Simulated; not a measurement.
# F6W2, revPBE with spin-orbit coupling: a self-consistent calculation at fixed positions

Program: an electronic-structure code (development build), plane waves with its own PAW datasets. The cell is a known structure type with other elements put in, at an estimated volume. It was generated, and needn't be a real material.

## Input

Lengths are in Å, energies in eV and positions fractional. Keys for the starting density, mixing and convergence are left out.

```yaml
crystal:
  lattice:
    - [2.387895, -4.614606, 0.0]
    - [2.387895, -1.689476, -4.294214]
    - [5.652803, 0.0, 0.0]
  atoms:
    - { symbol: F, position: [0.38, 0.75, 0.75] }
    - { symbol: F, position: [0.12, 0.38, 0.75] }
    - { symbol: F, position: [0.75, 0.12, 0.75] }
    - { symbol: F, position: [0.62, 0.25, 0.25] }
    - { symbol: F, position: [0.88, 0.62, 0.25] }
    - { symbol: F, position: [0.25, 0.88, 0.25] }
    - { symbol: W, position: [0.0, 0.0, 0.0], spin: 1, spin_axis: [1.0, 0.0, 0.0] }
    - { symbol: W, position: [0.5, 0.5, 0.5], spin: -1, spin_axis: [1.0, 0.0, 0.0] }
kpoints:
  mp_grid: { grid: [4, 4, 4], shift: [0.0, 0.0, 0.0] }
magnetization:
  noncollinear: true
  spin_orbit: true
scf:
  occupations: { method: fermi_dirac }
hamiltonian:
  pseudopotentials: { kind: paw_fr }
  xc: revpbe
basis:
  ecutwfc: 420
```

## Result

- Free energy: -25694.3664 eV per cell, -3211.7958 eV per atom (its zero depends on the PAW datasets)
- Energy extrapolated to zero smearing: -25694.3661 eV per cell
- Valence electrons: 70
- k-points at the start of the run: 24
- Spin: spinor wavefunctions
- Total spin moment of the cell: about (0.0, -0.3, 0.5) μB

Electrons near each atom are the smooth valence density's integral over a sphere (radii in Å: F 0.96, W 1.40). The spheres may overlap, only waves up to 11 Å⁻¹ are summed, and the values aren't ionic charges. The spin moments are the program's own, under a smooth weight round each atom that overlaps its neighbours', so an atom can show some of a neighbour's spin and they needn't add up to the total.

| Atom | Electrons | Spin moment (x, y, z), μB |
|---|---|---|
| F 1 | 6.78 | 0.00, -0.02, 0.03 |
| F 2 | 6.78 | 0.00, -0.02, 0.03 |
| F 3 | 6.78 | 0.00, -0.02, 0.03 |
| F 4 | 6.78 | 0.00, -0.02, 0.03 |
| F 5 | 6.78 | 0.00, -0.02, 0.03 |
| F 6 | 6.78 | 0.00, -0.02, 0.03 |
| W 7 | 12.69 | 0.91, -1.31, -0.64 |
| W 8 | 12.69 | -0.91, 1.08, 0.98 |

Long-wave Fourier components of the smooth valence density, as its integral over the cell times exp(-iG·r), in electrons:

| h k l | d, Å | Re | Im |
|---|---|---|---|
| 1 1 0 | 3.814 | 22.5 | 0.00 |
| 0 1 1 | 3.814 | 22.5 | 0.00 |
| 1 0 1 | 3.814 | 22.5 | 0.00 |
| 0 1 -1 | 2.808 | 9.75 | 0.00 |
| 1 0 -1 | 2.808 | 9.75 | 0.00 |
| 1 1 2 | 2.808 | 9.74 | 0.00 |
| 1 -1 0 | 2.598 | -1.92 | 0.00 |
| 2 1 1 | 2.598 | -1.93 | 0.00 |
| 1 2 1 | 2.598 | -1.93 | 0.00 |
| 0 0 2 | 2.396 | -17.2 | 0.00 |
| 1 -1 1 | 2.284 | -22.3 | 0.00 |
| 1 -1 -1 | 2.284 | 22.3 | 0.00 |
| 1 2 0 | 2.284 | 22.3 | 0.00 |
| 2 1 0 | 2.284 | -22.3 | 0.00 |

This state isn't known to be the ground state.
